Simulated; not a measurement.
# Os2BaP2, r2SCAN: a self-consistent calculation at fixed positions

Program: an electronic-structure code (development build), plane waves with its own PAW datasets. The cell is a known structure type with other elements put in, then strained and with its atoms displaced. It was generated, and needn't be a real material.

## Input

Lengths are in Å, energies in eV and positions fractional. Keys for the starting density, mixing and convergence are left out.

```yaml
crystal:
  lattice:
    - [-0.012124, 3.929907, 0.032964]
    - [3.904829, -0.012124, 0.016461]
    - [1.919685, 1.905488, -6.27807]
  atoms:
    - { symbol: Os, position: [0.810005, 0.255053, 0.490939] }
    - { symbol: Os, position: [0.269921, 0.760062, 0.492933] }
    - { symbol: Ba, position: [0.052765, 0.989777, 0.967604] }
    - { symbol: P, position: [0.34231, 0.34357, 0.305727] }
    - { symbol: P, position: [0.62025, 0.640878, 0.684123] }
kpoints:
  mp_grid: { grid: [5, 5, 3], shift: [0.0, 0.0, 0.5] }
magnetization:
  spin_polarized: false
scf:
  occupations: { method: fermi_dirac }
  lower_state_search: "off"
hamiltonian:
  pseudopotentials: { kind: paw }
  xc: r2scan
basis:
  ecutwfc: 500
```

## Result

- Free energy: -30280.8309 eV per cell, -6056.1662 eV per atom (its zero depends on the PAW datasets)
- Energy extrapolated to zero smearing: -30280.8032 eV per cell
- Valence electrons: 52
- k-points at the start of the run: 38
- Spin: not polarised

Electrons near each atom are the smooth valence density's integral over a sphere (radii in Å: Os 1.40, Ba 1.40, P 1.39). The spheres may overlap, only waves up to 11 Å⁻¹ are summed, and the values aren't ionic charges.

| Atom | Electrons |
|---|---|
| Os 1 | 15.52 |
| Os 2 | 15.56 |
| Ba 3 | 7.40 |
| P 4 | 5.69 |
| P 5 | 5.60 |

Long-wave Fourier components of the smooth valence density, as its integral over the cell times exp(-iG·r), in electrons:

| h k l | d, Å | Re | Im |
|---|---|---|---|
| 0 0 1 | 6.302 | -23.6 | 0.02 |
| 1 0 0 | 3.769 | 3.86 | -2.68 |
| 0 1 0 | 3.739 | 1.95 | 0.14 |
| 1 0 1 | 3.733 | -0.33 | -0.47 |
| 0 1 1 | 3.721 | 1.33 | 1.06 |
| 0 0 2 | 3.151 | 19.4 | 3.19 |
| 1 0 -1 | 2.894 | 3.52 | -0.62 |
| 0 1 -1 | 2.872 | 6.00 | -0.35 |
| 0 1 2 | 2.848 | 6.27 | 1.74 |
| 1 0 2 | 2.846 | 8.01 | 0.44 |
| 1 -1 0 | 2.779 | -10.6 | 2.55 |
| 1 1 1 | 2.761 | -10.3 | 4.63 |
| 1 -1 -1 | 2.548 | 15.8 | -5.18 |
| 1 1 0 | 2.546 | 16.2 | -5.20 |

This state isn't known to be the ground state.
